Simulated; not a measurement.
# Ti2Ge2GdDy, r2SCAN +U: a self-consistent calculation at fixed positions

Program: an electronic-structure code (development build), plane waves with its own PAW datasets. The cell is a crystal's, with a point defect. It was generated, and needn't be a real material.

## Input

Lengths are in Å, energies in eV and positions fractional. Keys for the starting density, mixing and convergence are left out.

```yaml
crystal:
  lattice:
    - [4.077952, 0.008577, 0.018728]
    - [0.008577, 4.198991, -0.01674]
    - [0.035556, -0.031781, 7.694295]
  atoms:
    - { symbol: Ti, position: [0.732546, 0.239836, 0.010542], spin: 1.0 }
    - { symbol: Ti, position: [0.245586, 0.721014, 0.011327], spin: 1.0 }
    - { symbol: Ge, position: [0.279159, 0.227674, 0.23647], spin: 0.0 }
    - { symbol: Ge, position: [0.747146, 0.762028, 0.774583], spin: 0.0 }
    - { symbol: Gd, position: [0.234709, 0.242489, 0.658032], spin: 7.0 }
    - { symbol: Dy, position: [0.775402, 0.779245, 0.352552], spin: 5.0 }
kpoints:
  mp_grid: { grid: [5, 4, 3], shift: [0.5, 0.5, 0.5] }
magnetization:
  spin_polarized: true
scf:
  occupations: { method: fermi_dirac }
hamiltonian:
  pseudopotentials: { kind: paw }
  xc: r2scan
  hubbard:
    projectors: all-electron-ortho-atomic
    sites:
      - { species: Dy, l: f, u_eff: 7.29 }
      - { species: Gd, l: f, u_eff: 6.42 }
      - { species: Ti, l: d, u_eff: 5.29 }
basis:
  ecutwfc: 500
```

## Result

- Free energy: -33575.5574 eV per cell, -5595.9262 eV per atom (its zero depends on the PAW datasets)
- Energy extrapolated to zero smearing: -33575.5367 eV per cell
- Valence electrons: 90
- k-points at the start of the run: 30
- Spin: collinear
- Total spin moment of the cell: about 18.0 μB

Electrons near each atom are the smooth valence density's integral over a sphere (radii in Å: Ti 1.40, Ge 1.40, Gd 1.40, Dy 1.40). The spheres may overlap, only waves up to 11 Å⁻¹ are summed, and the values aren't ionic charges. The spin moments are the program's own, from other spheres that don't overlap.

| Atom | Electrons | Spin moment, μB |
|---|---|---|
| Ti 1 | 10.93 | 1.68 |
| Ti 2 | 10.81 | 1.65 |
| Ge 3 | 13.27 | -0.15 |
| Ge 4 | 13.21 | -0.19 |
| Gd 5 | 15.69 | 7.36 |
| Dy 6 | 17.68 | 5.32 |

Long-wave Fourier components of the smooth valence density, as its integral over the cell times exp(-iG·r), in electrons:

| h k l | d, Å | Re | Im |
|---|---|---|---|
| 0 0 1 | 7.694 | 5.10 | -2.60 |
| 0 1 0 | 4.199 | 4.84 | 1.73 |
| 1 0 0 | 4.078 | 0.61 | 2.15 |
| 0 0 2 | 3.847 | -13.6 | 1.70 |
| 0 1 -1 | 3.698 | -2.48 | 1.04 |
| 0 1 1 | 3.673 | -2.72 | -3.45 |
| 1 0 1 | 3.617 | -3.09 | -0.07 |
| 1 0 -1 | 3.589 | -2.59 | -2.05 |
| 1 1 0 | 2.932 | -26.6 | 6.38 |
| 1 -1 0 | 2.919 | 26.6 | -0.61 |
| 0 1 -2 | 2.848 | 21.2 | -1.01 |
| 0 1 2 | 2.825 | -28.2 | 2.57 |
| 1 0 2 | 2.811 | -24.3 | 2.13 |
| 1 0 -2 | 2.785 | 24.8 | -0.44 |

A later search on this cell and these settings reached a lower state, so the state above isn't the ground state. An open f shell has many self-consistent states, and a run often ends in a higher one.
